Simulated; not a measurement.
# La2Se4V2O2, r2SCAN: a self-consistent calculation at fixed positions

Program: an electronic-structure code (development build), plane waves with its own PAW datasets. The cell is disordered. It was generated, and needn't be a real material.

## Input

Lengths are in Å, energies in eV and positions fractional. Keys for the starting density, mixing and convergence are left out.

```yaml
crystal:
  lattice:
    - [5.322576, -0.115021, 0.539932]
    - [-0.446093, 6.040278, -0.307671]
    - [-0.266265, 1.119118, 6.061682]
  atoms:
    - { symbol: La, position: [0.974792, 0.529336, 0.310197] }
    - { symbol: La, position: [0.108523, 0.119787, 0.98306] }
    - { symbol: Se, position: [0.17177, 0.748335, 0.71707] }
    - { symbol: Se, position: [0.484618, 0.689355, 0.433163] }
    - { symbol: Se, position: [0.579422, 0.914704, 0.072781] }
    - { symbol: Se, position: [0.509089, 0.216803, 0.290592] }
    - { symbol: V, position: [0.64109, 0.284511, 0.732379] }
    - { symbol: V, position: [0.867201, 0.991094, 0.473149] }
    - { symbol: O, position: [0.234419, 0.191864, 0.555693] }
    - { symbol: O, position: [0.846405, 0.733205, 0.930453] }
kpoints:
  mp_grid: { grid: [4, 3, 3], shift: [0.0, 0.5, 0.0] }
magnetization:
  spin_polarized: false
scf:
  occupations: { method: fermi_dirac, width: 0.0162 }
  lower_state_search: "off"
hamiltonian:
  pseudopotentials: { kind: paw }
  xc: r2scan
basis:
  ecutwfc: 500
```

## Result

- Free energy: -41410.7406 eV per cell, -4141.0741 eV per atom (its zero depends on the PAW datasets)
- Energy extrapolated to zero smearing: -41410.7381 eV per cell
- Valence electrons: 124
- k-points at the start of the run: 19
- Spin: not polarised

Electrons near each atom are the smooth valence density's integral over a sphere (radii in Å: La 1.40, Se 1.40, V 1.40, O 0.95). The spheres may overlap, only waves up to 11 Å⁻¹ are summed, and the values aren't ionic charges.

| Atom | Electrons |
|---|---|
| La 1 | 8.26 |
| La 2 | 8.31 |
| Se 3 | 15.12 |
| Se 4 | 15.30 |
| Se 5 | 15.23 |
| Se 6 | 15.20 |
| V 7 | 11.73 |
| V 8 | 11.94 |
| O 9 | 5.57 |
| O 10 | 5.59 |

Long-wave Fourier components of the smooth valence density, as its integral over the cell times exp(-iG·r), in electrons:

| h k l | d, Å | Re | Im |
|---|---|---|---|
| 0 0 1 | 6.101 | -14.5 | -5.04 |
| 0 1 0 | 5.975 | 18.2 | 6.62 |
| 1 0 0 | 5.313 | -15.8 | 6.09 |
| 0 1 1 | 4.603 | 3.00 | -2.31 |
| 1 -1 0 | 4.202 | -7.61 | -2.11 |
| 1 0 1 | 4.146 | 11.1 | 22.5 |
| 0 1 -1 | 3.998 | 14.5 | 3.74 |
| 1 0 -1 | 3.881 | -6.55 | -11.9 |
| 1 1 0 | 3.773 | 3.37 | 13.2 |
| 1 -1 -1 | 3.537 | -17.4 | 1.06 |
| 1 1 1 | 3.424 | -22.2 | 19.9 |
| 1 -1 1 | 3.389 | 5.83 | -8.42 |
| 0 0 2 | 3.050 | 1.51 | 5.61 |
| 1 1 -1 | 3.030 | -18.4 | -23.2 |

This state isn't known to be the ground state.
